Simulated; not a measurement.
# Ta2Te6FeCo, r2SCAN: a self-consistent calculation at fixed positions

Program: an electronic-structure code (development build), plane waves with its own PAW datasets. The cell is a crystal's, with a point defect. It was generated, and needn't be a real material.

## Input

Lengths are in Å, energies in eV and positions fractional. Keys for the starting density, mixing and convergence are left out.

```yaml
crystal:
  lattice:
    - [7.420325, -0.124256, 0.001853]
    - [-0.060811, 3.613002, 0.112491]
    - [-3.274439, 0.347004, 9.365123]
  atoms:
    - { symbol: Ta, position: [0.353921, 0.322643, 0.31977] }
    - { symbol: Ta, position: [0.671198, 0.828977, 0.711338] }
    - { symbol: Te, position: [0.914462, 0.326018, 0.198008] }
    - { symbol: Te, position: [0.065506, 0.824343, 0.805] }
    - { symbol: Te, position: [0.464432, 0.866033, 0.142314] }
    - { symbol: Te, position: [0.51169, 0.335602, 0.839728] }
    - { symbol: Te, position: [0.73728, 0.381934, 0.506572] }
    - { symbol: Te, position: [0.290727, 0.874048, 0.502389] }
    - { symbol: Fe, position: [0.110645, 0.860884, 0.088299] }
    - { symbol: Co, position: [0.874967, 0.353063, 0.890065] }
kpoints:
  mp_grid: { grid: [3, 5, 2], shift: [0.0, 0.5, 0.5] }
magnetization:
  spin_polarized: false
scf:
  occupations: { method: fermi_dirac, width: 0.0457 }
  lower_state_search: "off"
hamiltonian:
  pseudopotentials: { kind: paw }
  xc: r2scan
basis:
  ecutwfc: 500
```

## Result

- Free energy: -71474.6779 eV per cell, -7147.4678 eV per atom (its zero depends on the PAW datasets)
- Energy extrapolated to zero smearing: -71474.6445 eV per cell
- Valence electrons: 155
- k-points at the start of the run: 15
- Spin: not polarised

Electrons near each atom are the smooth valence density's integral over a sphere (radii in Å: Ta 1.40, Te 1.40, Fe 1.40, Co 1.39). The spheres may overlap, only waves up to 11 Å⁻¹ are summed, and the values aren't ionic charges.

| Atom | Electrons |
|---|---|
| Ta 1 | 11.13 |
| Ta 2 | 11.26 |
| Te 3 | 14.01 |
| Te 4 | 14.18 |
| Te 5 | 14.20 |
| Te 6 | 14.28 |
| Te 7 | 14.20 |
| Te 8 | 14.32 |
| Fe 9 | 15.52 |
| Co 10 | 16.79 |

Long-wave Fourier components of the smooth valence density, as its integral over the cell times exp(-iG·r), in electrons:

| h k l | d, Å | Re | Im |
|---|---|---|---|
| 0 0 1 | 9.352 | 15.0 | 4.87 |
| 1 0 0 | 7.005 | 3.01 | 2.64 |
| 1 0 -1 | 6.777 | 40.6 | -0.98 |
| 1 0 1 | 4.888 | -1.26 | 2.03 |
| 0 0 2 | 4.676 | -8.16 | 3.21 |
| 1 0 -2 | 4.661 | 5.26 | -5.33 |
| 2 0 -1 | 3.704 | 20.7 | -2.10 |
| 0 1 0 | 3.606 | 1.25 | -2.18 |
| 2 0 0 | 3.502 | 8.51 | 10.4 |
| 0 1 1 | 3.437 | -1.63 | -3.12 |
| 1 0 2 | 3.406 | -4.45 | -3.99 |
| 2 0 -2 | 3.388 | -13.0 | -1.37 |
| 0 1 -1 | 3.296 | 6.88 | 5.02 |
| 1 0 -3 | 3.276 | 11.5 | -8.35 |

This state isn't known to be the ground state.
